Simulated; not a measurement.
# Tb4Pt4Pb2, PBE +U: a self-consistent calculation at fixed positions

Program: an electronic-structure code (development build), plane waves with its own PAW datasets. The cell is a known structure type with other elements put in, then strained and with its atoms displaced. It was generated, and needn't be a real material.

## Input

Lengths are in Å, energies in eV and positions fractional. Keys for the starting density, mixing and convergence are left out.

```yaml
crystal:
  lattice:
    - [7.7706, -0.064728, 0.131058]
    - [-0.064728, 7.639837, -0.028686]
    - [0.062369, -0.013651, 3.586829]
  atoms:
    - { symbol: Tb, position: [0.182159, 0.699144, 0.436328], spin: 6.0 }
    - { symbol: Tb, position: [0.342059, 0.185798, 0.502078], spin: 6.0 }
    - { symbol: Tb, position: [0.813316, 0.319222, 0.511989], spin: 6.0 }
    - { symbol: Tb, position: [0.658079, 0.828006, 0.579524], spin: 6.0 }
    - { symbol: Pt, position: [0.357086, 0.875195, 0.918809] }
    - { symbol: Pt, position: [0.165915, 0.363647, 0.039591] }
    - { symbol: Pt, position: [0.628639, 0.142564, 0.971017] }
    - { symbol: Pt, position: [0.911417, 0.634713, 0.031829] }
    - { symbol: Pb, position: [0.964955, 0.002219, 0.002603] }
    - { symbol: Pb, position: [0.524146, 0.514994, 0.005797] }
kpoints:
  mp_grid: { grid: [3, 3, 5], shift: [0.5, 0.5, 0.5] }
magnetization:
  spin_polarized: true
scf:
  occupations: { method: fermi_dirac, width: 0.1348 }
hamiltonian:
  pseudopotentials: { kind: paw }
  xc: pbe
  hubbard:
    projectors: all-electron-ortho-atomic
    sites: [{ species: Tb, l: f, u_eff: 5.75 }]
basis:
  ecutwfc: 420
```

## Result

- Free energy: -113685.7398 eV per cell, -11368.5740 eV per atom (its zero depends on the PAW datasets)
- Energy extrapolated to zero smearing: -113685.6144 eV per cell
- Valence electrons: 176
- k-points at the start of the run: 23
- Spin: collinear
- Total spin moment of the cell: about 24.5 μB

Electrons near each atom are the smooth valence density's integral over a sphere (radii in Å: Tb 1.40, Pt 1.40, Pb 1.40). The spheres may overlap, only waves up to 11 Å⁻¹ are summed, and the values aren't ionic charges. The spin moments are the program's own, from other spheres that don't overlap.

| Atom | Electrons | Spin moment, μB |
|---|---|---|
| Tb 1 | 17.03 | 5.98 |
| Tb 2 | 16.98 | 5.99 |
| Tb 3 | 16.91 | 5.98 |
| Tb 4 | 16.90 | 6.01 |
| Pt 5 | 17.27 | -0.03 |
| Pt 6 | 17.10 | -0.03 |
| Pt 7 | 17.28 | -0.03 |
| Pt 8 | 17.09 | -0.03 |
| Pb 9 | 12.18 | -0.01 |
| Pb 10 | 12.19 | -0.01 |

Long-wave Fourier components of the smooth valence density, as its integral over the cell times exp(-iG·r), in electrons:

| h k l | d, Å | Re | Im |
|---|---|---|---|
| 1 0 0 | 7.766 | -4.54 | -1.75 |
| 0 1 0 | 7.639 | 2.49 | -0.26 |
| 1 -1 0 | 5.492 | -21.1 | -3.32 |
| 1 1 0 | 5.401 | -13.1 | 7.16 |
| 2 0 0 | 3.883 | -16.3 | 0.74 |
| 0 2 0 | 3.819 | -24.5 | 1.97 |
| 0 0 1 | 3.585 | 16.2 | 4.72 |
| 2 -1 0 | 3.485 | -4.65 | -3.15 |
| 1 -2 0 | 3.450 | -2.05 | 7.50 |
| 2 1 0 | 3.439 | 3.91 | 13.1 |
| 1 2 0 | 3.405 | 4.01 | 2.72 |
| 1 0 1 | 3.298 | -4.04 | -13.5 |
| 0 1 -1 | 3.255 | 0.71 | -11.9 |
| 0 1 1 | 3.237 | -4.23 | 13.9 |

This state isn't known to be the ground state. An open f shell has many self-consistent states, and a run often ends in a higher one.
